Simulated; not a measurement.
# PbTiO3, a composed functional: a self-consistent calculation at fixed positions

Program: an electronic-structure code (development build), plane waves with its own PAW datasets. The cell matches entry 2107534 of the Crystallography Open Database, at 1.005 times its volume per atom.

## Input

Lengths are in Å, energies in eV and positions fractional. Keys for the starting density, mixing and convergence are left out.

```yaml
crystal:
  lattice:
    - [3.9803297, 0.0, 0.0]
    - [0.0, 3.9803297, 0.0]
    - [0.0, 0.0, 3.9803297]
  atoms:
    - { symbol: Pb, position: [0.0, 0.0, 0.0] }
    - { symbol: Ti, position: [0.5, 0.5, 0.5] }
    - { symbol: O, position: [0.0, 0.5, 0.5] }
    - { symbol: O, position: [0.5, 0.0, 0.5] }
    - { symbol: O, position: [0.5, 0.5, 0.0] }
kpoints:
  mp_grid: { grid: [5, 5, 5], shift: [0.5, 0.5, 0.5] }
magnetization:
  spin_polarized: false
scf:
  occupations: { method: fermi_dirac }
  lower_state_search: "off"
hamiltonian:
  pseudopotentials: { kind: paw }
  xc:
    exchange: { pbe: { weight: 1.0, kappa: 0.729, mu: 0.2166 } }
    correlation: lda
basis:
  ecutwfc: 420
```

## Result

- Free energy: -16244.9941 eV per cell, -3248.9988 eV per atom (its zero depends on the PAW datasets)
- Energy extrapolated to zero smearing: -16244.9941 eV per cell
- Valence electrons: 44
- k-points at the start of the run: 10
- Spin: not polarised

Electrons near each atom are the smooth valence density's integral over a sphere (radii in Å: Pb 1.40, Ti 1.40, O 0.95). The spheres may overlap, only waves up to 11 Å⁻¹ are summed, and the values aren't ionic charges.

| Atom | Electrons |
|---|---|
| Pb 1 | 11.77 |
| Ti 2 | 11.71 |
| O 3 | 5.71 |
| O 4 | 5.71 |
| O 5 | 5.71 |

Long-wave Fourier components of the smooth valence density, as its integral over the cell times exp(-iG·r), in electrons:

| h k l | d, Å | Re | Im |
|---|---|---|---|
| 0 0 1 | 3.980 | -4.39 | 0.00 |
| 0 1 0 | 3.980 | -4.39 | 0.00 |
| 1 0 0 | 3.980 | -4.39 | 0.00 |
| 0 1 1 | 2.814 | 9.42 | 0.00 |
| 0 1 -1 | 2.814 | 9.42 | 0.00 |
| 1 0 1 | 2.814 | 9.42 | 0.00 |
| 1 0 -1 | 2.814 | 9.42 | 0.00 |
| 1 1 0 | 2.814 | 9.42 | 0.00 |
| 1 -1 0 | 2.814 | 9.42 | 0.00 |
| 1 1 1 | 2.298 | 10.7 | 0.00 |
| 1 1 -1 | 2.298 | 10.7 | 0.00 |
| 1 -1 1 | 2.298 | 10.7 | 0.00 |
| 1 -1 -1 | 2.298 | 10.7 | 0.00 |
| 0 0 2 | 1.990 | 18.1 | 0.00 |

This state isn't known to be the ground state.
